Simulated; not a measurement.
# VK2F6, r2SCAN: a self-consistent calculation at fixed positions

Program: an electronic-structure code (development build), plane waves with its own PAW datasets. The cell is a known structure type with other elements put in, at an estimated volume. It was generated, and needn't be a real material.

## Input

Lengths are in Å, energies in eV and positions fractional. Keys for the starting density, mixing and convergence are left out.

```yaml
crystal:
  lattice:
    - [0.0, 4.09668036, 4.09668036]
    - [4.09668036, 0.0, 4.09668036]
    - [4.09668036, 4.09668036, 0.0]
  atoms:
    - { symbol: V, position: [0.0, 0.0, 0.0], spin: 2.0 }
    - { symbol: K, position: [0.25, 0.25, 0.25] }
    - { symbol: K, position: [0.75, 0.75, 0.75] }
    - { symbol: F, position: [0.775872102, 0.224127898, 0.224127898] }
    - { symbol: F, position: [0.224127898, 0.775872102, 0.775872102] }
    - { symbol: F, position: [0.224127898, 0.775872102, 0.224127898] }
    - { symbol: F, position: [0.775872102, 0.224127898, 0.775872102] }
    - { symbol: F, position: [0.224127898, 0.224127898, 0.775872102] }
    - { symbol: F, position: [0.775872102, 0.775872102, 0.224127898] }
kpoints:
  mp_grid: { grid: [4, 4, 4], shift: [0.0, 0.0, 0.0] }
magnetization:
  spin_polarized: true
scf:
  occupations: { method: fermi_dirac, width: 0.0796 }
hamiltonian:
  pseudopotentials: { kind: paw }
  xc: r2scan
basis:
  ecutwfc: 500
```

## Result

- Free energy: -10872.0545 eV per cell, -1208.0061 eV per atom (its zero depends on the PAW datasets)
- Energy extrapolated to zero smearing: -10872.0516 eV per cell
- Valence electrons: 73
- k-points at the start of the run: 36 (the crystal's symmetry wasn't imposed)
- Spin: collinear
- Total spin moment of the cell: about 1.0 μB

Electrons near each atom are the smooth valence density's integral over a sphere (radii in Å: V 1.40, K 1.40, F 0.96). The spheres may overlap, only waves up to 11 Å⁻¹ are summed, and the values aren't ionic charges. The spin moments are the program's own, from other spheres that don't overlap.

| Atom | Electrons | Spin moment, μB |
|---|---|---|
| V 1 | 14.05 | 0.77 |
| K 2 | 7.81 | 0.00 |
| K 3 | 7.81 | 0.00 |
| F 4 | 6.75 | 0.00 |
| F 5 | 6.75 | 0.00 |
| F 6 | 6.76 | 0.02 |
| F 7 | 6.76 | 0.02 |
| F 8 | 6.75 | 0.00 |
| F 9 | 6.75 | 0.00 |

Long-wave Fourier components of the smooth valence density, as the integral over the cell of the density times exp(-iG·r), in electrons:

| h k l | d, Å | Re | Im |
|---|---|---|---|
| 0 0 1 | 4.730 | 16.4 | 0.00 |
| 0 1 0 | 4.730 | 16.4 | 0.00 |
| 1 0 0 | 4.730 | 16.4 | 0.00 |
| 1 1 1 | 4.730 | 16.4 | 0.00 |
| 0 1 1 | 4.097 | 10.2 | 0.00 |
| 1 0 1 | 4.097 | 10.1 | 0.00 |
| 1 1 0 | 4.097 | 10.2 | 0.00 |
| 0 1 -1 | 2.897 | 8.00 | 0.00 |
| 1 0 -1 | 2.897 | 8.12 | 0.00 |
| 1 1 2 | 2.897 | 8.00 | 0.00 |
| 1 -1 0 | 2.897 | 8.00 | 0.00 |
| 1 2 1 | 2.897 | 7.96 | 0.00 |
| 2 1 1 | 2.897 | 8.00 | 0.00 |
| 0 1 2 | 2.470 | 5.61 | 0.00 |

This state isn't known to be the ground state.
